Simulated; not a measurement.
# Ni5Sm, a composed functional: a self-consistent calculation at fixed positions

Program: an electronic-structure code (development build), plane waves with its own PAW datasets. The cell matches entry 1538093 of the Crystallography Open Database, at 1.043 times its volume per atom.

## Input

Lengths are in Å, energies in eV and positions fractional. Keys for the starting density, mixing and convergence are left out.

```yaml
crystal:
  lattice:
    - [4.993844, 0.0, 0.0]
    - [-2.496922, 4.324797, 0.0]
    - [0.0, 0.0, 4.030369]
  atoms:
    - { symbol: Ni, position: [0.3333, 0.6667, 0.0] }
    - { symbol: Ni, position: [0.6666, 0.3333, 0.0] }
    - { symbol: Sm, position: [0.0, 0.0, 0.0] }
    - { symbol: Ni, position: [0.5, 0.0, 0.5] }
    - { symbol: Ni, position: [0.5, 0.5, 0.5] }
    - { symbol: Ni, position: [0.0, 0.5, 0.5] }
kpoints:
  mp_grid: { grid: [4, 4, 5], shift: [0.0, 0.0, 0.5] }
magnetization:
  spin_polarized: false
scf:
  occupations: { method: fermi_dirac }
  lower_state_search: standard
hamiltonian:
  pseudopotentials: { kind: paw }
  xc: { exchange: r2scan, correlation: pbe }
basis:
  ecutwfc: 500
```

## Result

- Free energy: -37476.3349 eV per cell, -6246.0558 eV per atom (its zero depends on the PAW datasets)
- Energy extrapolated to zero smearing: -37476.1103 eV per cell
- Valence electrons: 106
- k-points at the start of the run: 42 (the crystal's symmetry wasn't imposed)
- Spin: not polarised

Electrons near each atom are the smooth valence density's integral over a sphere (radii in Å: Ni 1.38, Sm 1.40). The spheres may overlap, only waves up to 11 Å⁻¹ are summed, and the values aren't ionic charges.

| Atom | Electrons |
|---|---|
| Ni 1 | 17.78 |
| Ni 2 | 17.78 |
| Sm 3 | 13.68 |
| Ni 4 | 17.83 |
| Ni 5 | 17.84 |
| Ni 6 | 17.84 |

Long-wave Fourier components of the smooth valence density, as its integral over the cell times exp(-iG·r), in electrons:

| h k l | d, Å | Re | Im |
|---|---|---|---|
| 0 1 0 | 4.325 | -19.8 | 0.00 |
| 1 0 0 | 4.325 | -19.8 | 0.00 |
| 1 -1 0 | 4.325 | -19.8 | 0.00 |
| 0 0 1 | 4.030 | -4.26 | 0.00 |
| 0 1 1 | 2.949 | 8.51 | 0.00 |
| 0 1 -1 | 2.949 | 8.51 | 0.00 |
| 1 0 1 | 2.949 | 8.49 | 0.00 |
| 1 0 -1 | 2.949 | 8.50 | 0.00 |
| 1 -1 1 | 2.949 | 8.50 | 0.00 |
| 1 -1 -1 | 2.949 | 8.49 | 0.00 |
| 1 1 0 | 2.497 | 19.3 | 0.01 |
| 1 -2 0 | 2.497 | 19.3 | 0.01 |
| 2 -1 0 | 2.497 | 19.3 | 0.02 |
| 0 2 0 | 2.162 | 28.0 | 0.00 |

This state isn't known to be the ground state.
